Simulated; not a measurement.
# Li2PbSiS4, r2SCAN: a self-consistent calculation at fixed positions

Program: an electronic-structure code (development build), plane waves with its own PAW datasets. The cell is strained, with displaced atoms. It was generated, and needn't be a real material.

## Input

Lengths are in Å, energies in eV and positions fractional. Keys for the starting density, mixing and convergence are left out.

```yaml
crystal:
  lattice:
    - [-3.349347, 3.276701, 3.855996]
    - [3.335657, -3.338924, 3.896549]
    - [3.354099, 3.343676, -3.907989]
  atoms:
    - { symbol: Li, position: [0.754559, 0.247115, 0.510986] }
    - { symbol: Li, position: [0.249939, 0.754117, 0.505883] }
    - { symbol: Pb, position: [0.519976, 0.520164, 0.006084] }
    - { symbol: Si, position: [0.000957, 0.997318, 0.002455] }
    - { symbol: S, position: [0.325065, 0.332004, 0.371209] }
    - { symbol: S, position: [0.662189, 0.04731, 0.018036] }
    - { symbol: S, position: [0.946658, 0.962449, 0.599753] }
    - { symbol: S, position: [0.041629, 0.676288, 0.01479] }
kpoints:
  mp_grid: { grid: [4, 4, 4], shift: [0.5, 0.0, 0.5] }
magnetization:
  spin_polarized: false
scf:
  occupations: { method: fermi_dirac, width: 0.0223 }
  lower_state_search: "off"
hamiltonian:
  pseudopotentials: { kind: paw }
  xc: r2scan
basis:
  ecutwfc: 500
```

## Result

- Free energy: -16601.8044 eV per cell, -2075.2255 eV per atom (its zero depends on the PAW datasets)
- Energy extrapolated to zero smearing: -16601.8044 eV per cell
- Valence electrons: 48
- k-points at the start of the run: 32
- Spin: not polarised

Electrons near each atom are the smooth valence density's integral over a sphere (radii in Å: Li 1.40, Pb 1.40, Si 1.40, S 1.32). The spheres may overlap, only waves up to 11 Å⁻¹ are summed, and the values aren't ionic charges.

| Atom | Electrons |
|---|---|
| Li 1 | 2.70 |
| Li 2 | 2.63 |
| Pb 3 | 11.74 |
| Si 4 | 4.09 |
| S 5 | 5.49 |
| S 6 | 5.41 |
| S 7 | 5.37 |
| S 8 | 5.49 |

Long-wave Fourier components of the smooth valence density, as its integral over the cell times exp(-iG·r), in electrons:

| h k l | d, Å | Re | Im |
|---|---|---|---|
| 0 1 -1 | 5.074 | -4.88 | 1.71 |
| 1 0 -1 | 5.073 | -4.81 | 1.35 |
| 0 1 0 | 5.056 | -3.55 | 1.20 |
| 1 0 0 | 4.995 | -3.88 | 1.45 |
| 0 0 1 | 4.709 | 10.1 | -1.71 |
| 1 -1 0 | 4.702 | 10.6 | 0.26 |
| 1 1 -1 | 3.876 | 1.84 | -2.09 |
| 1 -1 -1 | 3.345 | 4.22 | -0.14 |
| 1 -1 1 | 3.310 | 4.09 | -1.23 |
| 1 1 -2 | 3.013 | 11.4 | 7.96 |
| 0 2 -1 | 3.004 | 11.0 | -9.82 |
| 2 0 -1 | 2.978 | 12.2 | -10.1 |
| 1 1 0 | 2.973 | 11.3 | 6.82 |
| 1 0 -2 | 2.797 | -7.59 | 5.51 |

This state isn't known to be the ground state.
